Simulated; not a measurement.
# Co2F4, PBE: a self-consistent calculation at fixed positions

Program: an electronic-structure code (development build), plane waves with its own PAW datasets. The cell is a known structure type with other elements put in, at an estimated volume. It was generated, and needn't be a real material.

## Input

Lengths are in Å, energies in eV and positions fractional. Keys for the starting density, mixing and convergence are left out.

```yaml
crystal:
  lattice:
    - [4.73856078, 0.0, 0.0]
    - [0.0, 4.73856078, 0.0]
    - [0.0, 0.0, 3.11490088]
  symmetry: { detect: false, time_reversal: true }
  atoms:
    - { symbol: Co, position: [0.0, 0.0, 0.0], spin: 3.0 }
    - { symbol: Co, position: [0.5, 0.5, 0.5], spin: -3.0 }
    - { symbol: F, position: [0.304, 0.304, 0.0] }
    - { symbol: F, position: [0.696, 0.696, 0.0] }
    - { symbol: F, position: [0.804, 0.196, 0.5] }
    - { symbol: F, position: [0.196, 0.804, 0.5] }
kpoints:
  mp_grid: { grid: [4, 4, 6], shift: [0.5, 0.5, 0.0] }
magnetization:
  spin_polarized: true
scf:
  occupations: { method: fermi_dirac, width: 0.0555 }
hamiltonian:
  pseudopotentials: { kind: paw }
  xc: pbe
basis:
  ecutwfc: 420
```

## Result

- Free energy: -13484.9507 eV per cell, -2247.4918 eV per atom (its zero depends on the PAW datasets)
- Energy extrapolated to zero smearing: -13484.9492 eV per cell
- Valence electrons: 62
- k-points at the start of the run: 48
- Spin: collinear
- Total spin moment of the cell: about 0.0 μB

Electrons near each atom are the smooth valence density's integral over a sphere (radii in Å: Co 1.39, F 0.96). The spheres may overlap, only waves up to 11 Å⁻¹ are summed, and the values aren't ionic charges. The spin moments are the program's own, from other spheres that don't overlap.

| Atom | Electrons | Spin moment, μB |
|---|---|---|
| Co 1 | 16.50 | 2.51 |
| Co 2 | 16.50 | -2.51 |
| F 3 | 6.74 | -0.03 |
| F 4 | 6.74 | -0.03 |
| F 5 | 6.74 | 0.03 |
| F 6 | 6.74 | 0.03 |

Long-wave Fourier components of the smooth valence density, as its integral over the cell times exp(-iG·r), in electrons:

| h k l | d, Å | Re | Im |
|---|---|---|---|
| 1 1 0 | 3.351 | 28.6 | 0.00 |
| 1 -1 0 | 3.351 | 28.6 | 0.00 |
| 0 1 1 | 2.603 | 16.3 | 0.00 |
| 0 1 -1 | 2.603 | 16.3 | 0.00 |
| 1 0 1 | 2.603 | 16.4 | 0.00 |
| 1 0 -1 | 2.603 | 16.4 | 0.00 |
| 0 2 0 | 2.369 | 7.27 | 0.00 |
| 2 0 0 | 2.369 | 7.35 | 0.00 |
| 1 1 1 | 2.281 | -16.1 | 0.00 |
| 1 1 -1 | 2.281 | -16.1 | 0.00 |
| 1 -1 1 | 2.281 | 16.1 | 0.00 |
| 1 -1 -1 | 2.281 | 16.1 | 0.00 |
| 1 2 0 | 2.119 | 10.0 | 0.00 |
| 1 -2 0 | 2.119 | -10.0 | 0.00 |

This state isn't known to be the ground state.
